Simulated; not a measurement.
# As2Te6, PBE: a self-consistent calculation at fixed positions

Program: an electronic-structure code (development build), plane waves with its own PAW datasets. The cell is a known structure type with other elements put in, then strained and with its atoms displaced. It was generated, and needn't be a real material.

## Input

Lengths are in Å, energies in eV and positions fractional. Keys for the starting density, mixing and convergence are left out.

```yaml
crystal:
  lattice:
    - [3.305394, 5.779984, -0.027124]
    - [-3.340765, 5.800405, 0.007399]
    - [-0.022432, -3.871418, 6.583833]
  atoms:
    - { symbol: As, position: [0.200781, 0.20464, 0.615837] }
    - { symbol: As, position: [0.801403, 0.820118, 0.43805] }
    - { symbol: Te, position: [0.425276, 0.078272, 0.244305] }
    - { symbol: Te, position: [0.77004, 0.400476, 0.226519] }
    - { symbol: Te, position: [0.062451, 0.732605, 0.246144] }
    - { symbol: Te, position: [0.572395, 0.92978, 0.739858] }
    - { symbol: Te, position: [0.258076, 0.548715, 0.752373] }
    - { symbol: Te, position: [0.943777, 0.23693, 0.750992] }
kpoints:
  mp_grid: { grid: [3, 3, 3], shift: [0.0, 0.5, 0.5] }
magnetization:
  spin_polarized: false
scf:
  occupations: { method: fermi_dirac }
  lower_state_search: "off"
hamiltonian:
  pseudopotentials: { kind: paw }
  xc: pbe
basis:
  ecutwfc: 420
```

## Result

- Free energy: -51586.2940 eV per cell, -6448.2868 eV per atom (its zero depends on the PAW datasets)
- Energy extrapolated to zero smearing: -51586.1555 eV per cell
- Valence electrons: 126
- k-points at the start of the run: 14
- Spin: not polarised

Electrons near each atom are the smooth valence density's integral over a sphere (radii in Å: As 1.40, Te 1.40). The spheres may overlap, only waves up to 11 Å⁻¹ are summed, and the values aren't ionic charges.

| Atom | Electrons |
|---|---|
| As 1 | 14.84 |
| As 2 | 14.22 |
| Te 3 | 14.02 |
| Te 4 | 13.95 |
| Te 5 | 14.03 |
| Te 6 | 14.17 |
| Te 7 | 14.23 |
| Te 8 | 14.22 |

Long-wave Fourier components of the smooth valence density, as its integral over the cell times exp(-iG·r), in electrons:

| h k l | d, Å | Re | Im |
|---|---|---|---|
| 0 0 1 | 6.577 | -20.3 | 4.01 |
| 1 1 -1 | 5.561 | 9.02 | -0.85 |
| 0 1 0 | 5.557 | 9.10 | -5.15 |
| 1 0 0 | 5.503 | 9.99 | -0.82 |
| 1 0 -1 | 4.990 | -22.8 | 0.01 |
| 1 1 0 | 4.986 | -25.6 | 3.56 |
| 0 1 -1 | 4.971 | -24.8 | -3.97 |
| 0 1 1 | 3.766 | 4.89 | -1.61 |
| 1 1 -2 | 3.761 | 12.7 | -1.47 |
| 1 0 1 | 3.724 | 10.1 | -1.87 |
| 1 2 -1 | 3.347 | -8.53 | -2.46 |
| 2 1 -1 | 3.329 | -9.01 | 1.94 |
| 1 -1 0 | 3.323 | -7.99 | 4.40 |
| 0 0 2 | 3.288 | -51.2 | -8.11 |

This state isn't known to be the ground state.
